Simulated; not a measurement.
# Ge2Ba2Al2H2, r2SCAN: a self-consistent calculation at fixed positions

Program: an electronic-structure code (development build), plane waves with its own PAW datasets. The cell is a crystal's, with a point defect. It was generated, and needn't be a real material.

## Input

Lengths are in Å, energies in eV and positions fractional. Keys for the starting density, mixing and convergence are left out.

```yaml
crystal:
  lattice:
    - [6.408863, 3.745836, 0.014193]
    - [-2.212305, 3.877501, -0.033007]
    - [0.028333, -0.029398, 5.224754]
  atoms:
    - { symbol: Ge, position: [0.990064, 0.012492, 0.995623] }
    - { symbol: Ba, position: [0.495162, 0.546163, 0.014811] }
    - { symbol: Al, position: [0.347632, 0.984869, 0.522404] }
    - { symbol: Al, position: [0.824381, 0.481862, 0.548024] }
    - { symbol: Ge, position: [0.171528, 0.500581, 0.458134] }
    - { symbol: Ba, position: [0.668189, 0.984203, 0.461017] }
    - { symbol: H, position: [0.3249, 0.043761, 0.881408] }
    - { symbol: H, position: [0.834335, 0.496079, 0.870859] }
kpoints:
  mp_grid: { grid: [3, 4, 4], shift: [0.5, 0.5, 0.0] }
magnetization:
  spin_polarized: false
scf:
  occupations: { method: gaussian, width: 0.0402 }
  lower_state_search: "off"
hamiltonian:
  pseudopotentials: { kind: paw }
  xc: r2scan
basis:
  ecutwfc: 500
```

## Result

- Free energy: -21640.5780 eV per cell, -2705.0722 eV per atom (its zero depends on the PAW datasets)
- Energy extrapolated to zero smearing: -21640.5764 eV per cell
- Valence electrons: 56
- k-points at the start of the run: 24
- Spin: not polarised

Electrons near each atom are the smooth valence density's integral over a sphere (radii in Å: Ge 1.40, Ba 1.40, Al 1.40, H 0.66). The spheres may overlap, only waves up to 11 Å⁻¹ are summed, and the values aren't ionic charges.

| Atom | Electrons |
|---|---|
| Ge 1 | 12.41 |
| Ba 2 | 7.43 |
| Al 3 | 2.32 |
| Al 4 | 2.41 |
| Ge 5 | 12.80 |
| Ba 6 | 7.83 |
| H 7 | 0.61 |
| H 8 | 0.64 |

Long-wave Fourier components of the smooth valence density, as the integral over the cell of the density times exp(-iG·r), in electrons:

| h k l | d, Å | Re | Im |
|---|---|---|---|
| 1 0 0 | 7.423 | 6.83 | -3.69 |
| 0 0 1 | 5.224 | -1.78 | -3.11 |
| 0 1 0 | 4.464 | 0.02 | 1.13 |
| 1 0 1 | 4.280 | 1.84 | 5.52 |
| 1 0 -1 | 4.264 | 5.27 | 5.13 |
| 1 1 0 | 3.843 | 5.83 | 8.93 |
| 1 -1 0 | 3.808 | 6.36 | 13.9 |
| 2 0 0 | 3.711 | 5.12 | -8.22 |
| 0 1 -1 | 3.419 | 11.9 | -2.38 |
| 0 1 1 | 3.369 | 12.7 | 1.95 |
| 1 1 -1 | 3.112 | 15.6 | -13.1 |
| 1 -1 1 | 3.099 | 23.5 | -8.07 |
| 1 1 1 | 3.080 | 23.3 | -11.1 |
| 1 -1 -1 | 3.056 | 14.8 | -10.0 |

This state isn't known to be the ground state.
